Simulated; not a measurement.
# Bi2Te2S, PBE: a self-consistent calculation at fixed positions

Program: an electronic-structure code (development build), plane waves with its own PAW datasets. The cell is strained, with displaced atoms. It was generated, and needn't be a real material.

## Input

Lengths are in Å, energies in eV and positions fractional. Keys for the starting density, mixing and convergence are left out.

```yaml
crystal:
  lattice:
    - [4.344906, -0.093446, 0.048497]
    - [-2.253379, 3.844957, -0.007516]
    - [-2.086172, 1.357922, 9.93464]
  atoms:
    - { symbol: Bi, position: [0.098263, 0.879076, 0.332235] }
    - { symbol: Bi, position: [0.885828, 0.100373, 0.674754] }
    - { symbol: Te, position: [0.72738, 0.277876, 0.153346] }
    - { symbol: Te, position: [0.287905, 0.671575, 0.849386] }
    - { symbol: S, position: [0.516545, 0.505001, 0.501438] }
kpoints:
  mp_grid: { grid: [5, 5, 2], shift: [0.5, 0.0, 0.5] }
magnetization:
  spin_polarized: false
scf:
  occupations: { method: fermi_dirac }
  lower_state_search: "off"
hamiltonian:
  pseudopotentials: { kind: paw }
  xc: pbe
basis:
  ecutwfc: 420
```

## Result

- Free energy: -39656.3628 eV per cell, -7931.2726 eV per atom (its zero depends on the PAW datasets)
- Energy extrapolated to zero smearing: -39656.3604 eV per cell
- Valence electrons: 68
- k-points at the start of the run: 25
- Spin: not polarised

Electrons near each atom are the smooth valence density's integral over a sphere (radii in Å: Bi 1.40, Te 1.40, S 1.32). The spheres may overlap, only waves up to 11 Å⁻¹ are summed, and the values aren't ionic charges.

| Atom | Electrons |
|---|---|
| Bi 1 | 12.64 |
| Bi 2 | 12.65 |
| Te 3 | 14.03 |
| Te 4 | 14.05 |
| S 5 | 5.20 |

Long-wave Fourier components of the smooth valence density, as its integral over the cell times exp(-iG·r), in electrons:

| h k l | d, Å | Re | Im |
|---|---|---|---|
| 0 0 1 | 9.951 | -1.35 | 0.18 |
| 0 0 2 | 4.976 | -16.6 | 0.60 |
| 1 -1 -1 | 3.801 | 9.11 | 0.72 |
| 0 1 0 | 3.761 | 3.92 | -0.08 |
| 1 -1 0 | 3.733 | -11.2 | 3.60 |
| 0 1 1 | 3.687 | -13.6 | -3.14 |
| 1 0 0 | 3.683 | 7.19 | 1.28 |
| 1 0 -1 | 3.572 | -13.0 | 0.66 |
| 1 -1 -2 | 3.394 | 2.24 | -3.63 |
| 0 1 -1 | 3.370 | -1.20 | 0.54 |
| 1 0 1 | 3.348 | 1.31 | -1.61 |
| 0 0 3 | 3.317 | -5.47 | -0.54 |
| 1 -1 1 | 3.252 | -37.1 | 4.75 |
| 0 1 2 | 3.217 | -34.4 | -2.38 |

This state isn't known to be the ground state.
